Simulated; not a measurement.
# Pb2Bi2Cl2O4, r2SCAN: a self-consistent calculation at fixed positions

Program: an electronic-structure code (development build), plane waves with its own PAW datasets. The cell is disordered. It was generated, and needn't be a real material.

## Input

Lengths are in Å, energies in eV and positions fractional. Keys for the starting density, mixing and convergence are left out.

```yaml
crystal:
  lattice:
    - [5.269384, -0.956302, -0.365914]
    - [1.041231, 6.130383, -0.546962]
    - [-1.180533, 0.445213, 6.157437]
  atoms:
    - { symbol: Pb, position: [0.450714, 0.871311, 0.09288] }
    - { symbol: Pb, position: [0.926221, 0.098403, 0.442005] }
    - { symbol: Bi, position: [0.089243, 0.57186, 0.679057] }
    - { symbol: Bi, position: [0.158595, 0.452425, 0.188968] }
    - { symbol: Cl, position: [0.911635, 0.885425, 0.961416] }
    - { symbol: Cl, position: [0.439525, 0.136413, 0.491121] }
    - { symbol: O, position: [0.626639, 0.166384, 0.869955] }
    - { symbol: O, position: [0.687978, 0.506518, 0.32101] }
    - { symbol: O, position: [0.642303, 0.777409, 0.517522] }
    - { symbol: O, position: [0.604749, 0.617099, 0.792458] }
kpoints:
  mp_grid: { grid: [4, 3, 3], shift: [0.5, 0.5, 0.5] }
magnetization:
  spin_polarized: false
scf:
  occupations: { method: methfessel_paxton, width: 0.0391 }
  lower_state_search: "off"
hamiltonian:
  pseudopotentials: { kind: paw }
  xc: r2scan
basis:
  ecutwfc: 500
```

## Result

- Free energy: -53090.8046 eV per cell, -5309.0805 eV per atom (its zero depends on the PAW datasets)
- Energy extrapolated to zero smearing: -53090.8041 eV per cell
- Valence electrons: 96
- k-points at the start of the run: 18
- Spin: not polarised

Electrons near each atom are the smooth valence density's integral over a sphere (radii in Å: Pb 1.40, Bi 1.40, Cl 1.28, O 0.95). The spheres may overlap, only waves up to 11 Å⁻¹ are summed, and the values aren't ionic charges.

| Atom | Electrons |
|---|---|
| Pb 1 | 11.87 |
| Pb 2 | 11.88 |
| Bi 3 | 12.58 |
| Bi 4 | 12.60 |
| Cl 5 | 6.19 |
| Cl 6 | 6.22 |
| O 7 | 5.33 |
| O 8 | 5.37 |
| O 9 | 5.33 |
| O 10 | 5.34 |

Long-wave Fourier components of the smooth valence density, as its integral over the cell times exp(-iG·r), in electrons:

| h k l | d, Å | Re | Im |
|---|---|---|---|
| 0 1 0 | 6.234 | -3.35 | 7.49 |
| 0 0 1 | 6.055 | -4.63 | -4.62 |
| 1 0 0 | 5.177 | 1.25 | 3.17 |
| 1 0 -1 | 4.578 | -2.82 | -6.85 |
| 0 1 -1 | 4.458 | 7.68 | 10.2 |
| 0 1 1 | 4.237 | -5.41 | 5.47 |
| 1 -1 0 | 4.019 | -7.89 | 16.6 |
| 1 1 0 | 3.947 | -10.8 | 4.18 |
| 1 1 -1 | 3.729 | 8.12 | 0.24 |
| 1 -1 -1 | 3.651 | -16.3 | 2.47 |
| 1 0 1 | 3.504 | -12.7 | -4.94 |
| 0 2 0 | 3.117 | 12.3 | -8.53 |
| 1 -1 1 | 3.111 | -0.08 | -2.33 |
| 0 0 2 | 3.027 | 2.05 | -2.16 |

This state isn't known to be the ground state.
